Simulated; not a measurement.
# P3TiLa, PBE: a self-consistent calculation at fixed positions

Program: an electronic-structure code (development build), plane waves with its own PAW datasets. The cell is a known structure type with other elements put in, then strained and with its atoms displaced. It was generated, and needn't be a real material.

## Input

Lengths are in Å, energies in eV and positions fractional. Keys for the starting density, mixing and convergence are left out.

```yaml
crystal:
  lattice:
    - [4.404056, 0.001491, 0.000487]
    - [0.001491, 4.413162, 0.009521]
    - [0.000487, 0.009521, 4.387175]
  atoms:
    - { symbol: P, position: [0.48757, 0.49538, 0.018625] }
    - { symbol: P, position: [0.003078, 0.505188, 0.498907] }
    - { symbol: P, position: [0.485278, 0.999628, 0.50037] }
    - { symbol: Ti, position: [0.491512, 0.50217, 0.499512] }
    - { symbol: La, position: [0.011853, 0.991033, 0.000597] }
kpoints:
  mp_grid: { grid: [4, 4, 4], shift: [0.0, 0.0, 0.0] }
magnetization:
  spin_polarized: false
scf:
  occupations: { method: fermi_dirac }
  lower_state_search: "off"
hamiltonian:
  pseudopotentials: { kind: paw }
  xc: pbe
basis:
  ecutwfc: 420
```

## Result

- Free energy: -11018.9462 eV per cell, -2203.7892 eV per atom (its zero depends on the PAW datasets)
- Energy extrapolated to zero smearing: -11018.8618 eV per cell
- Valence electrons: 38
- k-points at the start of the run: 36
- Spin: not polarised

Electrons near each atom are the smooth valence density's integral over a sphere (radii in Å: P 1.39, Ti 1.40, La 1.40). The spheres may overlap, only waves up to 11 Å⁻¹ are summed, and the values aren't ionic charges.

| Atom | Electrons |
|---|---|
| P 1 | 4.89 |
| P 2 | 4.86 |
| P 3 | 4.86 |
| Ti 4 | 12.41 |
| La 5 | 8.26 |

Long-wave Fourier components of the smooth valence density, as its integral over the cell times exp(-iG·r), in electrons:

| h k l | d, Å | Re | Im |
|---|---|---|---|
| 0 1 0 | 4.413 | -5.99 | 0.53 |
| 1 0 0 | 4.404 | -5.98 | -1.61 |
| 0 0 1 | 4.387 | -6.02 | -0.43 |
| 1 1 0 | 3.118 | 9.95 | 0.34 |
| 0 1 1 | 3.118 | 9.96 | 0.28 |
| 1 -1 0 | 3.116 | 9.90 | -0.17 |
| 1 0 1 | 3.108 | 9.90 | 0.37 |
| 1 0 -1 | 3.108 | 9.93 | -0.08 |
| 0 1 -1 | 3.105 | 9.92 | -0.25 |
| 1 1 1 | 2.546 | -0.03 | -0.34 |
| 1 -1 -1 | 2.544 | -0.06 | -0.45 |
| 1 1 -1 | 2.538 | -0.10 | 0.04 |
| 1 -1 1 | 2.537 | -0.09 | -0.83 |
| 0 2 0 | 2.207 | 9.25 | 0.07 |

This state isn't known to be the ground state.
